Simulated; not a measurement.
# K4Ge2As4, HSE06: a self-consistent calculation at fixed positions

Program: an electronic-structure code (development build), plane waves with its own PAW datasets. The cell is a crystal's, with a point defect. It was generated, and needn't be a real material.

## Input

Lengths are in Å, energies in eV and positions fractional. Keys for the starting density, mixing and convergence are left out.

```yaml
crystal:
  lattice:
    - [-0.024109, -0.113147, 6.634192]
    - [6.657613, -3.623291, 3.353346]
    - [6.779472, 3.808165, -3.402287]
  atoms:
    - { symbol: K, position: [0.312371, 0.012884, 0.701542] }
    - { symbol: K, position: [0.636862, 0.042836, 0.274215] }
    - { symbol: K, position: [0.167333, 0.680959, 0.06213] }
    - { symbol: K, position: [0.898787, 0.245555, 0.017084] }
    - { symbol: Ge, position: [0.272167, 0.470814, 0.492134] }
    - { symbol: As, position: [0.791461, 0.458083, 0.561034] }
    - { symbol: As, position: [0.259761, 0.824967, 0.400923] }
    - { symbol: Ge, position: [0.793237, 0.187257, 0.60852] }
    - { symbol: As, position: [0.106767, 0.427461, 0.777397] }
    - { symbol: As, position: [0.898949, 0.478811, 0.269012] }
kpoints:
  mp_grid: { grid: [2, 2, 2], shift: [0, 0, 0] }
magnetization:
  spin_polarized: false
scf:
  occupations: { method: cold, width: 0.0341 }
hamiltonian:
  pseudopotentials: { kind: paw }
  xc: hse06
basis:
  ecutwfc: 420
```

## Result

The hybrid ran on the mesh above. Its free energy and density were then corrected to a 4×3×3 mesh, by adding the change that a PBE run showed between the two meshes.

- Free energy: -34173.7447 eV per cell, -3417.3745 eV per atom (its zero depends on the PAW datasets)
- Valence electrons: 124
- k-points at the start of the run: 8
- Spin: not polarised

Electrons near each atom are the smooth valence density's integral over a sphere (radii in Å: K 1.40, Ge 1.40, As 1.40). The spheres may overlap, only waves up to 11 Å⁻¹ are summed, and the values aren't ionic charges.

| Atom | Electrons |
|---|---|
| K 1 | 7.89 |
| K 2 | 7.82 |
| K 3 | 7.84 |
| K 4 | 7.87 |
| Ge 5 | 12.72 |
| As 6 | 14.66 |
| As 7 | 13.87 |
| Ge 8 | 13.09 |
| As 9 | 14.52 |
| As 10 | 13.99 |

Long-wave Fourier components of the smooth valence density, as its integral over the cell times exp(-iG·r), in electrons:

| h k l | d, Å | Re | Im |
|---|---|---|---|
| 0 1 1 | 6.717 | 29.6 | 1.05 |
| 0 0 1 | 6.497 | -34.5 | 0.43 |
| 0 1 0 | 6.352 | -28.3 | -16.6 |
| 1 0 -1 | 5.962 | 2.70 | -4.42 |
| 1 1 0 | 5.931 | 3.13 | -12.4 |
| 1 1 -1 | 4.996 | -12.3 | 10.3 |
| 1 0 0 | 4.833 | 26.2 | -4.33 |
| 1 0 -2 | 4.054 | -28.0 | -0.62 |
| 1 2 0 | 3.965 | 18.7 | 7.23 |
| 1 1 1 | 3.947 | -7.05 | 1.79 |
| 1 -1 -1 | 3.899 | 19.4 | -3.88 |
| 0 1 2 | 3.865 | -23.6 | 4.51 |
| 0 2 1 | 3.774 | -21.2 | -12.4 |
| 1 -1 -2 | 3.722 | 9.90 | 1.39 |

This state isn't known to be the ground state.
